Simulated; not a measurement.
# Pt, PBE: a self-consistent calculation at fixed positions

Program: an electronic-structure code (development build), plane waves with its own PAW datasets. The system is an isolated atom, molecule or cluster in a periodic box.

## Input

Lengths are in Å, energies in eV and positions fractional. Keys for the starting density, mixing and convergence are left out.

```yaml
crystal:
  lattice:
    - [8.361062, 0.0, 0.0]
    - [0.0, 5.772794, 0.0]
    - [0.0, 0.0, 6.940979]
  atoms:
    - { symbol: Pt, position: [0.741067, 0.618887, 0.249643] }
kpoints:
  mp_grid: { grid: [1, 1, 1], shift: [0.0, 0.0, 0.0] }
magnetization:
  spin_polarized: false
scf:
  occupations: { method: fermi_dirac }
  lower_state_search: "off"
hamiltonian:
  pseudopotentials: { kind: paw }
  xc: pbe
basis:
  ecutwfc: 420
```

## Result

- Free energy: -12517.5313 eV per cell, -12517.5313 eV per atom (its zero depends on the PAW datasets)
- Energy extrapolated to zero smearing: -12517.3181 eV per cell
- Valence electrons: 18
- k-points at the start of the run: 1
- Spin: not polarised

Electrons near each atom are the smooth valence density's integral over a sphere (radii in Å: Pt 1.40). The spheres may overlap, only waves up to 11 Å⁻¹ are summed, and the values aren't ionic charges.

| Atom | Electrons |
|---|---|
| Pt 1 | 16.46 |

Long-wave Fourier components of the smooth valence density, as its integral over the cell times exp(-iG·r), in electrons:

| h k l | d, Å | Re | Im |
|---|---|---|---|
| 1 0 0 | 8.361 | -0.94 | 16.7 |
| 0 0 1 | 6.941 | 0.04 | -16.2 |
| 0 1 0 | 5.773 | -11.3 | 10.5 |
| 1 0 1 | 5.340 | 15.1 | 0.88 |
| 1 0 -1 | 5.340 | -15.1 | -0.81 |
| 1 1 0 | 4.750 | -9.22 | -11.1 |
| 1 -1 0 | 4.750 | 10.4 | -10.0 |
| 0 1 1 | 4.438 | 9.52 | 10.3 |
| 0 1 -1 | 4.438 | -9.57 | -10.3 |
| 2 0 0 | 4.181 | -13.6 | -1.53 |
| 1 1 1 | 3.920 | -10.2 | 8.38 |
| 1 1 -1 | 3.920 | 10.1 | -8.43 |
| 1 -1 1 | 3.920 | -9.14 | -9.51 |
| 1 -1 -1 | 3.920 | 9.18 | 9.47 |

This state isn't known to be the ground state.
